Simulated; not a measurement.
# S4As4Ru4, r2SCAN: a self-consistent calculation at fixed positions

Program: an electronic-structure code (development build), plane waves with its own PAW datasets. The cell is a known structure type with other elements put in, at an estimated volume. It was generated, and needn't be a real material.

## Input

Lengths are in Å, energies in eV and positions fractional. Keys for the starting density, mixing and convergence are left out.

```yaml
crystal:
  lattice:
    - [5.719986, 0.0, 0.0]
    - [0.0, 5.719986, 0.0]
    - [0.0, 0.0, 5.719986]
  atoms:
    - { symbol: S, position: [0.645, 0.645, 0.645] }
    - { symbol: S, position: [0.855, 0.355, 0.145] }
    - { symbol: S, position: [0.145, 0.855, 0.355] }
    - { symbol: S, position: [0.355, 0.145, 0.855] }
    - { symbol: As, position: [0.41, 0.41, 0.41] }
    - { symbol: As, position: [0.09, 0.59, 0.91] }
    - { symbol: As, position: [0.91, 0.09, 0.59] }
    - { symbol: As, position: [0.59, 0.91, 0.09] }
    - { symbol: Ru, position: [0.0, 0.0, 0.0] }
    - { symbol: Ru, position: [0.5, 0.0, 0.5] }
    - { symbol: Ru, position: [0.5, 0.5, 0.0] }
    - { symbol: Ru, position: [0.0, 0.5, 0.5] }
kpoints:
  mp_grid: { grid: [3, 3, 3], shift: [0.5, 0.5, 0.5] }
magnetization:
  spin_polarized: false
scf:
  occupations: { method: cold, width: 0.1347 }
  lower_state_search: "off"
hamiltonian:
  pseudopotentials: { kind: paw }
  xc: r2scan
basis:
  ecutwfc: 500
```

## Result

- Free energy: -46646.4347 eV per cell, -3887.2029 eV per atom (its zero depends on the PAW datasets)
- Energy extrapolated to zero smearing: -46646.4358 eV per cell
- Valence electrons: 148
- k-points at the start of the run: 4
- Spin: not polarised

Electrons near each atom are the smooth valence density's integral over a sphere (radii in Å: S 1.32, As 1.40, Ru 1.40). The spheres may overlap, only waves up to 11 Å⁻¹ are summed, and the values aren't ionic charges.

| Atom | Electrons |
|---|---|
| S 1 | 5.66 |
| S 2 | 5.66 |
| S 3 | 5.66 |
| S 4 | 5.66 |
| As 5 | 14.35 |
| As 6 | 14.35 |
| As 7 | 14.35 |
| As 8 | 14.35 |
| Ru 9 | 15.56 |
| Ru 10 | 15.56 |
| Ru 11 | 15.56 |
| Ru 12 | 15.56 |

Long-wave Fourier components of the smooth valence density, as the integral over the cell of the density times exp(-iG·r), in electrons:

| h k l | d, Å | Re | Im |
|---|---|---|---|
| 0 1 1 | 4.045 | 0.00 | 14.1 |
| 0 1 -1 | 4.045 | 0.00 | 14.1 |
| 1 0 1 | 4.045 | 0.00 | 14.1 |
| 1 0 -1 | 4.045 | 0.00 | -14.1 |
| 1 1 0 | 4.045 | 0.00 | 14.1 |
| 1 -1 0 | 4.045 | 0.00 | 14.1 |
| 1 1 1 | 3.302 | 13.7 | 0.73 |
| 1 1 -1 | 3.302 | 13.7 | -0.73 |
| 1 -1 1 | 3.302 | 13.7 | -0.73 |
| 1 -1 -1 | 3.302 | 13.7 | 0.73 |
| 0 0 2 | 2.860 | 51.2 | 0.00 |
| 0 2 0 | 2.860 | 51.2 | 0.00 |
| 2 0 0 | 2.860 | 51.2 | 0.00 |
| 0 1 2 | 2.558 | 0.00 | -22.8 |

This state isn't known to be the ground state.
